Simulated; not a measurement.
# Si2Ca2, r2SCAN: a self-consistent calculation at fixed positions

Program: an electronic-structure code (development build), plane waves with its own PAW datasets. The cell matches entry 1537395 of the Crystallography Open Database, at 1.036 times its volume per atom.

## Input

Lengths are in Å, energies in eV and positions fractional. Keys for the starting density, mixing and convergence are left out.

```yaml
crystal:
  lattice:
    - [-3.956751, 0.0, 0.0]
    - [0.0, -4.644881, 0.0]
    - [0.0, 2.322441, 5.462036]
  atoms:
    - { symbol: Si, position: [0.75, 0.07, 0.14] }
    - { symbol: Si, position: [0.25, 0.93, 0.86] }
    - { symbol: Ca, position: [0.75, 0.36, 0.72] }
    - { symbol: Ca, position: [0.25, 0.64, 0.28] }
kpoints:
  mp_grid: { grid: [5, 4, 4], shift: [0.0, 0.0, 0.5] }
magnetization:
  spin_polarized: false
scf:
  occupations: { method: fermi_dirac }
  lower_state_search: "off"
hamiltonian:
  pseudopotentials: { kind: paw }
  xc: r2scan
basis:
  ecutwfc: 500
```

## Result

- Free energy: -4923.8818 eV per cell, -1230.9705 eV per atom (its zero depends on the PAW datasets)
- Energy extrapolated to zero smearing: -4923.8611 eV per cell
- Valence electrons: 28
- k-points at the start of the run: 18
- Spin: not polarised

Electrons near each atom are the smooth valence density's integral over a sphere (radii in Å: Si 1.40, Ca 1.40). The spheres may overlap, only waves up to 11 Å⁻¹ are summed, and the values aren't ionic charges.

| Atom | Electrons |
|---|---|
| Si 1 | 3.27 |
| Si 2 | 3.27 |
| Ca 3 | 8.41 |
| Ca 4 | 8.41 |

Long-wave Fourier components of the smooth valence density, as its integral over the cell times exp(-iG·r), in electrons:

| h k l | d, Å | Re | Im |
|---|---|---|---|
| 0 0 1 | 5.462 | 0.62 | 0.00 |
| 0 1 0 | 4.274 | -5.15 | 0.00 |
| 0 1 -1 | 4.274 | -5.15 | 0.00 |
| 1 0 1 | 3.204 | -9.35 | 0.00 |
| 1 0 -1 | 3.204 | 9.35 | 0.00 |
| 1 1 0 | 2.904 | 9.25 | 0.00 |
| 1 1 -1 | 2.904 | -9.25 | 0.00 |
| 1 -1 0 | 2.904 | -9.25 | 0.00 |
| 1 -1 1 | 2.904 | 9.25 | 0.00 |
| 0 1 1 | 2.866 | 9.85 | 0.00 |
| 0 1 -2 | 2.866 | 9.85 | 0.00 |
| 0 0 2 | 2.731 | -10.1 | 0.00 |
| 0 2 -1 | 2.322 | 9.09 | 0.00 |
| 1 1 1 | 2.321 | 4.69 | 0.00 |

This state isn't known to be the ground state.
